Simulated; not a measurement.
# YbSb2Mg2, r2SCAN: a self-consistent calculation at fixed positions

Program: an electronic-structure code (development build), plane waves with its own PAW datasets. The cell is a crystal's, with a point defect. It was generated, and needn't be a real material.

## Input

Lengths are in Å, energies in eV and positions fractional. Keys for the starting density, mixing and convergence are left out.

```yaml
crystal:
  lattice:
    - [4.517434, -0.008118, -0.039358]
    - [-2.265747, 4.002798, 0.061772]
    - [-0.063819, 0.078813, 7.442306]
  atoms:
    - { symbol: Yb, position: [0.681653, 0.27832, 0.239634] }
    - { symbol: Sb, position: [0.364512, 0.712767, 0.791863] }
    - { symbol: Sb, position: [0.9482, 0.01896, 0.003792] }
    - { symbol: Mg, position: [0.6144, 0.284778, 0.651864] }
    - { symbol: Mg, position: [0.310345, 0.613866, 0.401468] }
kpoints:
  mp_grid: { grid: [5, 5, 3], shift: [0.5, 0.5, 0.0] }
magnetization:
  spin_polarized: false
scf:
  occupations: { method: fermi_dirac }
  lower_state_search: standard
hamiltonian:
  pseudopotentials: { kind: paw }
  xc: r2scan
basis:
  ecutwfc: 500
```

## Result

- Free energy: -30655.2152 eV per cell, -6131.0430 eV per atom (its zero depends on the PAW datasets)
- Energy extrapolated to zero smearing: -30655.1516 eV per cell
- Valence electrons: 74
- k-points at the start of the run: 38
- Spin: not polarised

Electrons near each atom are the smooth valence density's integral over a sphere (radii in Å: Yb 1.40, Sb 1.40, Mg 1.40). The spheres may overlap, only waves up to 11 Å⁻¹ are summed, and the values aren't ionic charges.

| Atom | Electrons |
|---|---|
| Yb 1 | 22.16 |
| Sb 2 | 13.22 |
| Sb 3 | 13.20 |
| Mg 4 | 9.03 |
| Mg 5 | 9.01 |

Long-wave Fourier components of the smooth valence density, as its integral over the cell times exp(-iG·r), in electrons:

| h k l | d, Å | Re | Im |
|---|---|---|---|
| 0 0 1 | 7.440 | 5.60 | -7.25 |
| 0 1 0 | 3.998 | -2.72 | -11.8 |
| 1 -1 0 | 3.938 | -18.3 | 3.30 |
| 1 0 0 | 3.927 | -13.5 | 10.3 |
| 0 0 2 | 3.720 | -16.8 | 2.27 |
| 0 1 1 | 3.553 | -3.39 | 3.10 |
| 1 -1 -1 | 3.518 | 19.1 | -3.46 |
| 0 1 -1 | 3.491 | 32.7 | -2.26 |
| 1 0 -1 | 3.480 | -2.54 | 7.37 |
| 1 0 1 | 3.466 | 28.1 | 2.87 |
| 1 -1 1 | 3.445 | 2.32 | 11.1 |
| 0 1 2 | 2.753 | -5.15 | 6.38 |
| 1 -1 -2 | 2.739 | 40.3 | 10.7 |
| 1 0 -2 | 2.707 | 4.40 | -9.74 |

This state isn't known to be the ground state.
